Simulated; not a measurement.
# Fe2O6Bi2, PBE: a self-consistent calculation at fixed positions

Program: an electronic-structure code (development build), plane waves with its own PAW datasets. The cell matches entry 1531017 of the Crystallography Open Database, at 1.044 times its volume per atom.

## Input

Lengths are in Å, energies in eV and positions fractional. Keys for the starting density, mixing and convergence are left out.

```yaml
crystal:
  lattice:
    - [4.03690752, 4.00881871, 0.0]
    - [0.05597475, 4.03661334, 4.00872741]
    - [4.03690752, 0.02779464, 4.00872741]
  symmetry: { detect: false, time_reversal: true }
  atoms:
    - { symbol: Fe, position: [0.25, 0.25, 0.25], spin: 4.0 }
    - { symbol: Fe, position: [0.75, 0.75, 0.75], spin: 4.0 }
    - { symbol: O, position: [0.0, 0.5, 0.0] }
    - { symbol: O, position: [0.5, 0.0, 0.5] }
    - { symbol: O, position: [0.0, 0.0, 0.5] }
    - { symbol: O, position: [0.5, 0.5, 0.0] }
    - { symbol: O, position: [0.0, 0.5, 0.5] }
    - { symbol: O, position: [0.5, 0.0, 0.0] }
    - { symbol: Bi, position: [0.0, 0.0, 0.0] }
    - { symbol: Bi, position: [0.5, 0.5, 0.5] }
kpoints:
  mp_grid: { grid: [4, 4, 4], shift: [0.0, 0.0, 0.0] }
magnetization:
  spin_polarized: true
scf:
  occupations: { method: tetrahedron }
  lower_state_search: standard
hamiltonian:
  pseudopotentials: { kind: paw }
  xc: pbe
basis:
  ecutwfc: 420
```

## Result

- Free energy: -37153.6391 eV per cell, -3715.3639 eV per atom (its zero depends on the PAW datasets)
- Valence electrons: 98
- k-points at the start of the run: 36
- Spin: collinear
- Total spin moment of the cell: about 0.0 μB

Electrons near each atom are the smooth valence density's integral over a sphere (radii in Å: Fe 1.40, O 0.95, Bi 1.40). The spheres may overlap, only waves up to 11 Å⁻¹ are summed, and the values aren't ionic charges. The spin moments are the program's own, from other spheres that don't overlap.

| Atom | Electrons | Spin moment, μB |
|---|---|---|
| Fe 1 | 15.97 | 3.59 |
| Fe 2 | 15.97 | -3.59 |
| O 3 | 5.60 | 0.00 |
| O 4 | 5.60 | 0.00 |
| O 5 | 5.60 | 0.00 |
| O 6 | 5.60 | 0.00 |
| O 7 | 5.60 | 0.00 |
| O 8 | 5.60 | 0.00 |
| Bi 9 | 12.29 | 0.00 |
| Bi 10 | 12.29 | 0.00 |

Long-wave Fourier components of the smooth valence density, as its integral over the cell times exp(-iG·r), in electrons:

| h k l | d, Å | Re | Im |
|---|---|---|---|
| 0 1 1 | 4.009 | -16.1 | 0.00 |
| 1 0 1 | 4.009 | -16.1 | 0.00 |
| 1 1 0 | 4.009 | -16.1 | 0.00 |
| 1 1 2 | 2.845 | 27.8 | 0.00 |
| 1 2 1 | 2.845 | 27.8 | 0.00 |
| 2 1 1 | 2.845 | 27.8 | 0.00 |
| 1 -1 0 | 2.825 | 27.6 | 0.00 |
| 0 1 -1 | 2.825 | 27.6 | 0.00 |
| 1 0 -1 | 2.825 | 27.6 | 0.00 |
| 2 2 2 | 2.331 | 14.1 | 0.00 |
| 0 2 0 | 2.309 | 13.9 | 0.00 |
| 2 0 0 | 2.309 | 13.9 | 0.00 |
| 0 0 2 | 2.309 | 13.9 | 0.00 |
| 0 2 2 | 2.004 | 43.7 | 0.00 |

This state isn't known to be the ground state.
